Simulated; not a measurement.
# ZnI2, r2SCAN with spin-orbit coupling: a self-consistent calculation at fixed positions

Program: an electronic-structure code (development build), plane waves with its own PAW datasets. The cell is strained, with displaced atoms. It was generated, and needn't be a real material.

## Input

Lengths are in Å, energies in eV and positions fractional. Keys for the starting density, mixing and convergence are left out.

```yaml
crystal:
  lattice:
    - [4.318967, 0.063911, -0.027761]
    - [-2.104135, 3.596834, 0.015917]
    - [-0.042719, 0.003619, 6.348448]
  atoms:
    - { symbol: Zn, position: [0.0154, 0.999057, 0.010666] }
    - { symbol: I, position: [0.349911, 0.696477, 0.261033] }
    - { symbol: I, position: [0.69092, 0.309011, 0.754859] }
kpoints:
  mp_grid: { grid: [5, 5, 3], shift: [0.0, 0.5, 0.0] }
magnetization:
  noncollinear: true
  spin_orbit: true
scf:
  occupations: { method: fermi_dirac }
hamiltonian:
  pseudopotentials: { kind: paw_fr }
  xc: r2scan
basis:
  ecutwfc: 500
```

## Result

- Free energy: -18357.0338 eV per cell, -6119.0113 eV per atom (its zero depends on the PAW datasets)
- Energy extrapolated to zero smearing: -18357.0337 eV per cell
- Valence electrons: 46
- k-points at the start of the run: 38
- Spin: spinor wavefunctions, with every site's spin moment under 0.01 μB

Electrons near each atom are the smooth valence density's integral over a sphere (radii in Å: Zn 1.40, I 1.40). The spheres may overlap, only waves up to 11 Å⁻¹ are summed, and the values aren't ionic charges.

| Atom | Electrons |
|---|---|
| Zn 1 | 10.86 |
| I 2 | 15.08 |
| I 3 | 15.08 |

Long-wave Fourier components of the smooth valence density, as the integral over the cell of the density times exp(-iG·r), in electrons:

| h k l | d, Å | Re | Im |
|---|---|---|---|
| 0 0 1 | 6.348 | 10.2 | -0.69 |
| 1 0 0 | 3.760 | -2.12 | 0.57 |
| 1 -1 0 | 3.662 | -6.28 | 0.78 |
| 0 1 0 | 3.628 | 1.05 | 0.19 |
| 1 0 -1 | 3.251 | 27.8 | -1.75 |
| 1 0 1 | 3.220 | -9.83 | 1.90 |
| 1 -1 -1 | 3.188 | -7.14 | 0.66 |
| 0 0 2 | 3.174 | -12.5 | 0.95 |
| 1 -1 1 | 3.156 | 24.4 | -4.04 |
| 0 1 1 | 3.151 | 28.4 | -1.86 |
| 0 1 -1 | 3.148 | -11.1 | -0.01 |
| 1 0 -2 | 2.438 | 14.8 | 0.08 |
| 1 -1 -2 | 2.413 | 18.5 | 0.11 |
| 1 0 2 | 2.413 | 15.2 | -3.55 |

This state isn't known to be the ground state.
